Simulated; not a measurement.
# Ga2Cu, HSE06: a self-consistent calculation at fixed positions

Program: an electronic-structure code (development build), plane waves with its own PAW datasets. The cell is strained, with displaced atoms. It was generated, and needn't be a real material.

## Input

Lengths are in Å, energies in eV and positions fractional. Keys for the starting density, mixing and convergence are left out.

```yaml
crystal:
  lattice:
    - [2.79594, 0.00757, 0.023559]
    - [0.00757, 2.771919, -0.046598]
    - [0.048609, -0.096144, 5.69704]
  atoms:
    - { symbol: Ga, position: [0.481004, 0.482971, 0.312367] }
    - { symbol: Ga, position: [0.540634, 0.58002, 0.743856] }
    - { symbol: Cu, position: [0.926876, 0.02574, 0.98448], spin: 1.0 }
kpoints:
  mp_grid: { grid: [4, 4, 2], shift: [0, 0, 0] }
magnetization:
  spin_polarized: true
scf:
  occupations: { method: fermi_dirac }
hamiltonian:
  pseudopotentials: { kind: paw }
  xc: hse06
basis:
  ecutwfc: 420
```

## Result

The hybrid ran on the mesh above. Its free energy and density were then corrected to a 6×6×3 mesh, by adding the change that a PBE run showed between the two meshes.

- Free energy: -14190.8345 eV per cell, -4730.2782 eV per atom (its zero depends on the PAW datasets)
- Valence electrons: 45
- k-points at the start of the run: 20
- Spin: collinear, with every site's spin moment under 0.01 μB

Electrons near each atom are the smooth valence density's integral over a sphere (radii in Å: Ga 1.40, Cu 1.40). The spheres may overlap, only waves up to 11 Å⁻¹ are summed, and the values aren't ionic charges.

| Atom | Electrons |
|---|---|
| Ga 1 | 12.04 |
| Ga 2 | 12.43 |
| Cu 3 | 19.00 |

Long-wave Fourier components of the smooth valence density, as its integral over the cell times exp(-iG·r), in electrons:

| h k l | d, Å | Re | Im |
|---|---|---|---|
| 0 0 1 | 5.694 | 12.6 | 2.58 |
| 0 0 2 | 2.847 | -1.00 | 8.33 |
| 1 0 0 | 2.796 | -4.45 | 7.47 |
| 0 1 0 | 2.771 | -2.35 | 1.01 |
| 1 0 1 | 2.527 | 11.8 | 7.00 |
| 0 1 -1 | 2.525 | 21.1 | -3.60 |
| 1 0 -1 | 2.493 | 18.8 | 5.42 |
| 0 1 1 | 2.459 | 11.8 | -0.29 |
| 0 1 -2 | 2.020 | 21.0 | -2.42 |
| 1 0 2 | 2.012 | 21.3 | 1.45 |
| 1 0 -2 | 1.978 | 21.6 | 6.07 |
| 1 1 0 | 1.974 | 22.5 | 0.13 |
| 1 -1 0 | 1.962 | 22.6 | 8.28 |
| 0 1 2 | 1.953 | 22.6 | -6.65 |

This state isn't known to be the ground state.
